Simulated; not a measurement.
# Pt2Cr6, r2SCAN: a self-consistent calculation at fixed positions

Program: an electronic-structure code (development build), plane waves with its own PAW datasets. The cell is a known structure type with other elements put in, at an estimated volume. It was generated, and needn't be a real material.

## Input

Lengths are in Å, energies in eV and positions fractional. Keys for the starting density, mixing and convergence are left out.

```yaml
crystal:
  lattice:
    - [4.753649, 0.0, 0.0]
    - [0.0, 4.753649, 0.0]
    - [0.0, 0.0, 4.753649]
  atoms:
    - { symbol: Pt, position: [0.0, 0.0, 0.0] }
    - { symbol: Pt, position: [0.5, 0.5, 0.5] }
    - { symbol: Cr, position: [0.25, 0.0, 0.5], spin: 3.0 }
    - { symbol: Cr, position: [0.5, 0.75, 0.0], spin: -3.0 }
    - { symbol: Cr, position: [0.75, 0.0, 0.5], spin: 3.0 }
    - { symbol: Cr, position: [0.5, 0.25, 0.0], spin: -3.0 }
    - { symbol: Cr, position: [0.0, 0.5, 0.75], spin: 3.0 }
    - { symbol: Cr, position: [0.0, 0.5, 0.25], spin: -3.0 }
kpoints:
  mp_grid: { grid: [4, 4, 4], shift: [0.0, 0.0, 0.0] }
magnetization:
  spin_polarized: true
scf:
  occupations: { method: fermi_dirac }
hamiltonian:
  pseudopotentials: { kind: paw }
  xc: r2scan
basis:
  ecutwfc: 500
```

## Result

- Free energy: -45370.9942 eV per cell, -5671.3743 eV per atom (its zero depends on the PAW datasets)
- Energy extrapolated to zero smearing: -45370.8955 eV per cell
- Valence electrons: 120
- k-points at the start of the run: 36 (the crystal's symmetry wasn't imposed)
- Spin: collinear
- Total spin moment of the cell: about 0.0 μB

Electrons near each atom are the smooth valence density's integral over a sphere (radii in Å: Pt 1.40, Cr 1.40). The spheres may overlap, only waves up to 11 Å⁻¹ are summed, and the values aren't ionic charges. The spin moments are the program's own, from other spheres that don't overlap.

| Atom | Electrons | Spin moment, μB |
|---|---|---|
| Pt 1 | 17.38 | 0.00 |
| Pt 2 | 17.38 | 0.00 |
| Cr 3 | 13.61 | 2.49 |
| Cr 4 | 13.61 | -2.49 |
| Cr 5 | 13.61 | -2.49 |
| Cr 6 | 13.61 | 2.49 |
| Cr 7 | 13.61 | 2.49 |
| Cr 8 | 13.61 | -2.49 |

Long-wave Fourier components of the smooth valence density, as its integral over the cell times exp(-iG·r), in electrons:

| h k l | d, Å | Re | Im |
|---|---|---|---|
| 0 1 1 | 3.361 | 3.78 | 0.00 |
| 0 1 -1 | 3.361 | 3.80 | 0.00 |
| 1 0 1 | 3.361 | 3.78 | 0.00 |
| 1 0 -1 | 3.361 | 3.80 | 0.00 |
| 1 1 0 | 3.361 | 3.80 | 0.00 |
| 1 -1 0 | 3.361 | 3.78 | 0.00 |
| 0 0 2 | 2.377 | 32.3 | 0.00 |
| 0 2 0 | 2.377 | 32.3 | 0.00 |
| 2 0 0 | 2.377 | 32.3 | 0.00 |
| 0 1 2 | 2.126 | 28.1 | 0.00 |
| 0 1 -2 | 2.126 | 28.1 | 0.00 |
| 0 2 1 | 2.126 | -28.1 | 0.00 |
| 0 2 -1 | 2.126 | -28.1 | 0.00 |
| 1 0 2 | 2.126 | -28.1 | 0.00 |

This state isn't known to be the ground state.
